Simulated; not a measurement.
# KBr, PBE: a self-consistent calculation at fixed positions

Program: an electronic-structure code (development build), plane waves with its own PAW datasets. The cell matches entry 9008650 of the Crystallography Open Database, at 1.030 times its volume per atom.

## Input

Lengths are in Å, energies in eV and positions fractional. Keys for the starting density, mixing and convergence are left out.

```yaml
crystal:
  lattice:
    - [0.0, 3.333107, 3.333107]
    - [3.333107, 0.0, 3.333107]
    - [3.333107, 3.333107, 0.0]
  atoms:
    - { symbol: K, position: [0.0, 0.0, 0.0] }
    - { symbol: Br, position: [0.5, 0.5, 0.5] }
kpoints:
  mp_grid: { grid: [5, 5, 5], shift: [0.0, 0.0, 0.0] }
magnetization:
  spin_polarized: false
scf:
  occupations: { method: methfessel_paxton, width: 0.2333 }
  lower_state_search: "off"
hamiltonian:
  pseudopotentials: { kind: paw }
  xc: pbe
basis:
  ecutwfc: 420
```

## Result

- Free energy: -4324.5031 eV per cell, -2162.2515 eV per atom (its zero depends on the PAW datasets)
- Energy extrapolated to zero smearing: -4324.5031 eV per cell
- Valence electrons: 16
- k-points at the start of the run: 10
- Spin: not polarised

Electrons near each atom are the smooth valence density's integral over a sphere (radii in Å: K 1.40, Br 1.40). The spheres may overlap, only waves up to 11 Å⁻¹ are summed, and the values aren't ionic charges.

| Atom | Electrons |
|---|---|
| K 1 | 7.82 |
| Br 2 | 6.10 |

Long-wave Fourier components of the smooth valence density, as its integral over the cell times exp(-iG·r), in electrons:

| h k l | d, Å | Re | Im |
|---|---|---|---|
| 0 0 1 | 3.849 | 1.87 | 0.00 |
| 0 1 0 | 3.849 | 1.87 | 0.00 |
| 1 0 0 | 3.849 | 1.87 | 0.00 |
| 1 1 1 | 3.849 | 1.87 | 0.00 |
| 0 1 1 | 3.333 | 9.00 | 0.00 |
| 1 0 1 | 3.333 | 9.00 | 0.00 |
| 1 1 0 | 3.333 | 9.00 | 0.00 |
| 0 1 -1 | 2.357 | 5.38 | 0.00 |
| 1 0 -1 | 2.357 | 5.38 | 0.00 |
| 1 1 2 | 2.357 | 5.38 | 0.00 |
| 1 2 1 | 2.357 | 5.38 | 0.00 |
| 1 -1 0 | 2.357 | 5.38 | 0.00 |
| 2 1 1 | 2.357 | 5.38 | 0.00 |
| 0 1 2 | 2.010 | 2.24 | 0.00 |

This state isn't known to be the ground state.
